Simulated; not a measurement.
# Sb3TeHf2, PBE: a self-consistent calculation at fixed positions

Program: an electronic-structure code (development build), plane waves with its own PAW datasets. The cell is a known structure type with other elements put in, at an estimated volume. It was generated, and needn't be a real material.

## Input

Lengths are in Å, energies in eV and positions fractional. Keys for the starting density, mixing and convergence are left out.

```yaml
crystal:
  lattice:
    - [4.062874, 0.0, 0.0]
    - [0.0, 4.062874, 0.0]
    - [0.0, 0.0, 8.904321]
  atoms:
    - { symbol: Sb, position: [0.5, 0.5, 0.0] }
    - { symbol: Te, position: [0.0, 0.0, 0.0] }
    - { symbol: Hf, position: [0.0, 0.5, 0.734] }
    - { symbol: Hf, position: [0.5, 0.0, 0.266] }
    - { symbol: Sb, position: [0.0, 0.5, 0.382] }
    - { symbol: Sb, position: [0.5, 0.0, 0.618] }
kpoints:
  mp_grid: { grid: [5, 5, 2], shift: [0.0, 0.0, 0.5] }
magnetization:
  spin_polarized: false
scf:
  occupations: { method: fermi_dirac }
  lower_state_search: "off"
hamiltonian:
  pseudopotentials: { kind: paw }
  xc: pbe
basis:
  ecutwfc: 420
```

## Result

- Free energy: -57877.6528 eV per cell, -9646.2755 eV per atom (its zero depends on the PAW datasets)
- Energy extrapolated to zero smearing: -57877.6103 eV per cell
- Valence electrons: 113
- k-points at the start of the run: 6
- Spin: not polarised

Electrons near each atom are the smooth valence density's integral over a sphere (radii in Å: Sb 1.40, Te 1.40, Hf 1.40). The spheres may overlap, only waves up to 11 Å⁻¹ are summed, and the values aren't ionic charges.

| Atom | Electrons |
|---|---|
| Sb 1 | 13.31 |
| Te 2 | 14.26 |
| Hf 3 | 23.83 |
| Hf 4 | 23.83 |
| Sb 5 | 13.16 |
| Sb 6 | 13.16 |

Long-wave Fourier components of the smooth valence density, as its integral over the cell times exp(-iG·r), in electrons:

| h k l | d, Å | Re | Im |
|---|---|---|---|
| 0 0 1 | 8.904 | 3.19 | 0.00 |
| 0 0 2 | 4.452 | -15.8 | 0.00 |
| 0 1 0 | 4.063 | 0.64 | 0.00 |
| 1 0 0 | 4.063 | 0.64 | 0.00 |
| 0 1 1 | 3.696 | 0.61 | -24.8 |
| 0 1 -1 | 3.696 | 0.61 | 24.8 |
| 1 0 1 | 3.696 | 0.61 | 24.8 |
| 1 0 -1 | 3.696 | 0.61 | -24.8 |
| 0 1 2 | 3.001 | 0.51 | -10.8 |
| 0 1 -2 | 3.001 | 0.51 | 10.8 |
| 1 0 2 | 3.001 | 0.51 | 10.8 |
| 1 0 -2 | 3.001 | 0.51 | -10.8 |
| 0 0 3 | 2.968 | 39.0 | 0.00 |
| 1 1 0 | 2.873 | -33.1 | 0.00 |

This state isn't known to be the ground state.
